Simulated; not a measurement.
# Ta2S4HgSn, a composed functional: a self-consistent calculation at fixed positions

Program: an electronic-structure code (development build), plane waves with its own PAW datasets. The cell is a crystal's, with a point defect. It was generated, and needn't be a real material.

## Input

Lengths are in Å, energies in eV and positions fractional. Keys for the starting density, mixing and convergence are left out.

```yaml
crystal:
  lattice:
    - [1.588444, 2.82453, -0.031528]
    - [-1.665656, 2.869108, 0.047434]
    - [-0.416451, 0.048433, 17.855365]
  atoms:
    - { symbol: Ta, position: [0.352878, 0.302187, 0.252623] }
    - { symbol: Ta, position: [0.587354, 0.736452, 0.743037] }
    - { symbol: S, position: [0.9131, 0.011954, 0.151987] }
    - { symbol: S, position: [0.051892, 0.126924, 0.649991] }
    - { symbol: S, position: [0.940823, 0.115261, 0.341366] }
    - { symbol: S, position: [0.938942, 0.029668, 0.835293] }
    - { symbol: Hg, position: [0.939398, 0.046556, 0.993214] }
    - { symbol: Sn, position: [0.965743, 0.041687, 0.502622] }
kpoints:
  mp_grid: { grid: [6, 6, 1], shift: [0.5, 0.0, 0.0] }
magnetization:
  spin_polarized: false
scf:
  occupations: { method: fermi_dirac, width: 0.1163 }
  lower_state_search: "off"
hamiltonian:
  pseudopotentials: { kind: paw }
  xc: { exchange: { rpw86: 0.19, b88: 0.81 }, correlation: lyp }
total_charge: -2
basis:
  ecutwfc: 420
```

## Result

- Free energy: -43434.9288 eV per cell, -5429.3661 eV per atom (its zero depends on the PAW datasets)
- Energy extrapolated to zero smearing: -43434.8754 eV per cell
- Valence electrons: 86
- k-points at the start of the run: 18
- Spin: not polarised

Electrons near each atom are the smooth valence density's integral over a sphere (radii in Å: Ta 1.40, S 1.32, Hg 1.40, Sn 1.40). The spheres may overlap, only waves up to 11 Å⁻¹ are summed, and the values aren't ionic charges.

| Atom | Electrons |
|---|---|
| Ta 1 | 11.55 |
| Ta 2 | 11.60 |
| S 3 | 5.54 |
| S 4 | 5.77 |
| S 5 | 5.78 |
| S 6 | 5.64 |
| Hg 7 | 18.67 |
| Sn 8 | 12.36 |

Long-wave Fourier components of the smooth valence density, as its integral over the cell times exp(-iG·r), in electrons:

| h k l | d, Å | Re | Im |
|---|---|---|---|
| 0 0 1 | 17.840 | 4.95 | 1.13 |
| 0 0 2 | 8.920 | -0.37 | -0.05 |
| 0 0 3 | 5.947 | 7.29 | 2.51 |
| 0 0 4 | 4.460 | 33.2 | 1.47 |
| 0 0 5 | 3.568 | 3.00 | 3.87 |
| 0 0 6 | 2.973 | 17.1 | 3.33 |
| 0 1 0 | 2.856 | 24.9 | -9.20 |
| 1 1 0 | 2.846 | 21.3 | -1.22 |
| 0 1 1 | 2.840 | -6.88 | 1.96 |
| 1 1 1 | 2.812 | 16.8 | 4.66 |
| 1 1 -1 | 2.808 | -7.06 | 3.56 |
| 0 1 -1 | 2.801 | 15.8 | -2.02 |
| 1 0 0 | 2.790 | 18.2 | 6.53 |
| 1 0 -1 | 2.773 | 9.93 | 4.51 |

This state isn't known to be the ground state.
